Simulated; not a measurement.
# Cu4O6K4, a composed functional: a self-consistent calculation at fixed positions

Program: an electronic-structure code (development build), plane waves with its own PAW datasets. The cell is a known structure type with other elements put in, at an estimated volume. It was generated, and needn't be a real material.

## Input

Lengths are in Å, energies in eV and positions fractional. Keys for the starting density, mixing and convergence are left out.

```yaml
crystal:
  lattice:
    - [6.00600729, 0.0, 0.0]
    - [0.0, 6.29240809, 0.0]
    - [-2.70219741, 0.0, 5.54033357]
  atoms:
    - { symbol: Cu, position: [0.33, 0.1243, 0.0676] }
    - { symbol: Cu, position: [0.67, 0.6243, 0.4324] }
    - { symbol: Cu, position: [0.67, 0.8757, 0.9324] }
    - { symbol: Cu, position: [0.33, 0.3757, 0.5676] }
    - { symbol: O, position: [0.3984, 0.3856, 0.2673] }
    - { symbol: O, position: [0.6016, 0.8856, 0.2327] }
    - { symbol: O, position: [0.6016, 0.6144, 0.7327] }
    - { symbol: O, position: [0.3984, 0.1144, 0.7673] }
    - { symbol: K, position: [0.1809, 0.8502, 0.4224] }
    - { symbol: K, position: [0.8191, 0.3502, 0.0776] }
    - { symbol: K, position: [0.8191, 0.1498, 0.5776] }
    - { symbol: K, position: [0.1809, 0.6498, 0.9224] }
    - { symbol: O, position: [0.0, 0.0, 0.0] }
    - { symbol: O, position: [0.0, 0.5, 0.5] }
kpoints:
  mp_grid: { grid: [4, 3, 3], shift: [0.0, 0.0, 0.5] }
magnetization:
  spin_polarized: false
scf:
  occupations: { method: gaussian, width: 0.0212 }
  lower_state_search: "off"
hamiltonian:
  pseudopotentials: { kind: paw }
  xc: { exchange: { b88: 0.25, slater: 0.75 }, correlation: lyp }
basis:
  ecutwfc: 420
```

## Result

- Free energy: -35498.7111 eV per cell, -2535.6222 eV per atom (its zero depends on the PAW datasets)
- Energy extrapolated to zero smearing: -35498.7084 eV per cell
- Valence electrons: 148
- k-points at the start of the run: 14
- Spin: not polarised

Electrons near each atom are the smooth valence density's integral over a sphere (radii in Å: Cu 1.40, O 0.95, K 1.40). The spheres may overlap, only waves up to 11 Å⁻¹ are summed, and the values aren't ionic charges.

| Atom | Electrons |
|---|---|
| Cu 1 | 18.68 |
| Cu 2 | 18.68 |
| Cu 3 | 18.68 |
| Cu 4 | 18.68 |
| O 5 | 5.52 |
| O 6 | 5.52 |
| O 7 | 5.52 |
| O 8 | 5.52 |
| K 9 | 7.94 |
| K 10 | 7.94 |
| K 11 | 7.94 |
| K 12 | 7.94 |
| O 13 | 5.56 |
| O 14 | 5.56 |

Long-wave Fourier components of the smooth valence density, as its integral over the cell times exp(-iG·r), in electrons:

| h k l | d, Å | Re | Im |
|---|---|---|---|
| 1 0 0 | 5.398 | -27.7 | 0.00 |
| 0 1 1 | 4.158 | 41.0 | 0.00 |
| 0 1 -1 | 4.158 | 41.0 | 0.00 |
| 1 1 0 | 4.097 | -29.4 | 0.00 |
| 1 -1 0 | 4.097 | 29.4 | 0.00 |
| 1 1 -1 | 3.989 | -2.80 | 0.00 |
| 1 -1 -1 | 3.989 | -2.80 | 0.00 |
| 0 2 0 | 3.146 | 5.77 | 0.00 |
| 1 0 -2 | 3.071 | 30.3 | 0.00 |
| 1 1 1 | 2.869 | -25.9 | 0.00 |
| 1 -1 1 | 2.869 | -25.9 | 0.00 |
| 0 0 2 | 2.770 | 39.3 | 0.00 |
| 1 1 -2 | 2.760 | -15.5 | 0.00 |
| 1 -1 -2 | 2.760 | 15.5 | 0.00 |

This state isn't known to be the ground state.
